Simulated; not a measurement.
# GePrS2, r2SCAN: a self-consistent calculation at fixed positions

Program: an electronic-structure code (development build), plane waves with its own PAW datasets. The cell is a known structure type with other elements put in, at an estimated volume. It was generated, and needn't be a real material.

## Input

Lengths are in Å, energies in eV and positions fractional. Keys for the starting density, mixing and convergence are left out.

```yaml
crystal:
  lattice:
    - [1.88818, 3.270419, 0.0]
    - [-1.88818, 3.270419, 0.0]
    - [0.0, -2.180279, 6.583557]
  atoms:
    - { symbol: Ge, position: [0.0, 0.0, 0.0] }
    - { symbol: Pr, position: [0.5, 0.5, 0.5] }
    - { symbol: S, position: [0.26, 0.26, 0.78] }
    - { symbol: S, position: [0.74, 0.74, 0.22] }
kpoints:
  mp_grid: { grid: [6, 6, 3], shift: [0.5, 0.5, 0.5] }
magnetization:
  spin_polarized: false
scf:
  occupations: { method: cold, width: 0.0113 }
  lower_state_search: standard
hamiltonian:
  pseudopotentials: { kind: paw }
  xc: r2scan
basis:
  ecutwfc: 500
```

## Result

- Free energy: -13066.0659 eV per cell, -3266.5165 eV per atom (its zero depends on the PAW datasets)
- Energy extrapolated to zero smearing: -13066.0658 eV per cell
- Valence electrons: 39
- k-points at the start of the run: 33
- Spin: not polarised

Electrons near each atom are the smooth valence density's integral over a sphere (radii in Å: Ge 1.40, Pr 1.40, S 1.32). The spheres may overlap, only waves up to 11 Å⁻¹ are summed, and the values aren't ionic charges.

| Atom | Electrons |
|---|---|
| Ge 1 | 12.68 |
| Pr 2 | 10.52 |
| S 3 | 5.47 |
| S 4 | 5.47 |

Long-wave Fourier components of the smooth valence density, as its integral over the cell times exp(-iG·r), in electrons:

| h k l | d, Å | Re | Im |
|---|---|---|---|
| 0 0 1 | 6.584 | 3.95 | 0.00 |
| 0 0 2 | 3.292 | 10.7 | 0.00 |
| 1 1 -1 | 3.227 | 3.45 | 0.00 |
| 0 1 0 | 3.227 | 3.45 | 0.00 |
| 1 0 0 | 3.227 | 3.45 | 0.00 |
| 0 1 -1 | 3.105 | 10.1 | 0.00 |
| 1 0 -1 | 3.105 | 10.1 | 0.00 |
| 1 1 0 | 3.105 | 10.1 | 0.00 |
| 0 1 1 | 2.727 | 18.2 | 0.00 |
| 1 0 1 | 2.727 | 18.2 | 0.00 |
| 1 1 -2 | 2.727 | 18.2 | 0.00 |
| 1 1 1 | 2.519 | 3.34 | 0.00 |
| 0 1 -2 | 2.519 | 3.34 | 0.00 |
| 1 0 -2 | 2.519 | 3.34 | 0.00 |

This state isn't known to be the ground state.
